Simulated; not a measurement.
# Tm2V2O6, PBE +U: a self-consistent calculation at fixed positions

Program: an electronic-structure code (development build), plane waves with its own PAW datasets. The cell is a known structure type with other elements put in, at an estimated volume. It was generated, and needn't be a real material.

## Input

Lengths are in Å, energies in eV and positions fractional. Keys for the starting density, mixing and convergence are left out.

```yaml
crystal:
  lattice:
    - [2.67291111, 1.5432042, 4.27904876]
    - [-2.67291111, 1.5432042, 4.27904876]
    - [0.0, -3.08640839, 4.27904876]
  atoms:
    - { symbol: Tm, position: [0.25, 0.25, 0.25] }
    - { symbol: Tm, position: [0.75, 0.75, 0.75] }
    - { symbol: V, position: [0.0, 0.0, 0.0] }
    - { symbol: V, position: [0.5, 0.5, 0.5] }
    - { symbol: O, position: [0.6946, 0.8054, 0.25] }
    - { symbol: O, position: [0.25, 0.6946, 0.8054] }
    - { symbol: O, position: [0.8054, 0.25, 0.6946] }
    - { symbol: O, position: [0.3054, 0.1946, 0.75] }
    - { symbol: O, position: [0.75, 0.3054, 0.1946] }
    - { symbol: O, position: [0.1946, 0.75, 0.3054] }
kpoints:
  mp_grid: { grid: [4, 4, 4], shift: [0.0, 0.0, 0.0] }
magnetization:
  spin_polarized: true
scf:
  occupations: { method: fermi_dirac, width: 0.1027 }
hamiltonian:
  pseudopotentials: { kind: paw }
  xc: pbe
  hubbard: { projectors: atomic, sites: [{ species: Tm, l: f, u_eff: 6.35 }] }
basis:
  ecutwfc: 420
```

## Result

- Free energy: -35063.5310 eV per cell, -3506.3531 eV per atom (its zero depends on the PAW datasets)
- Energy extrapolated to zero smearing: -35063.4300 eV per cell
- Valence electrons: 108
- k-points at the start of the run: 36 (the crystal's symmetry wasn't imposed)
- Spin: collinear
- Total spin moment of the cell: about 2.0 μB

Electrons near each atom are the smooth valence density's integral over a sphere (radii in Å: Tm 1.40, V 1.40, O 0.95). The spheres may overlap, only waves up to 11 Å⁻¹ are summed, and the values aren't ionic charges. The spin moments are the program's own, from other spheres that don't overlap.

| Atom | Electrons | Spin moment, μB |
|---|---|---|
| Tm 1 | 20.98 | 1.20 |
| Tm 2 | 21.01 | 1.14 |
| V 3 | 13.79 | -0.14 |
| V 4 | 13.79 | -0.12 |
| O 5 | 5.77 | 0.00 |
| O 6 | 5.77 | 0.00 |
| O 7 | 5.77 | 0.00 |
| O 8 | 5.77 | 0.00 |
| O 9 | 5.77 | 0.00 |
| O 10 | 5.77 | 0.00 |

Long-wave Fourier components of the smooth valence density, as its integral over the cell times exp(-iG·r), in electrons:

| h k l | d, Å | Re | Im |
|---|---|---|---|
| 0 1 0 | 4.355 | 0.00 | 0.02 |
| 1 0 0 | 4.355 | 0.00 | 0.02 |
| 0 0 1 | 4.355 | 0.00 | 0.03 |
| 1 1 1 | 4.279 | 0.00 | -0.02 |
| 0 1 1 | 3.755 | -7.69 | 0.00 |
| 1 0 1 | 3.755 | -7.69 | 0.00 |
| 1 1 0 | 3.755 | -7.69 | 0.00 |
| 1 -1 0 | 2.673 | 35.5 | 0.01 |
| 0 1 -1 | 2.673 | 35.4 | 0.00 |
| 1 0 -1 | 2.673 | 35.5 | 0.00 |
| 1 2 1 | 2.638 | 37.0 | 0.00 |
| 2 1 1 | 2.638 | 37.0 | 0.00 |
| 1 1 2 | 2.638 | 37.0 | 0.00 |
| 1 -1 -1 | 2.278 | 0.00 | -0.02 |

This state isn't known to be the ground state. An open f shell has many self-consistent states, and a run often ends in a higher one.
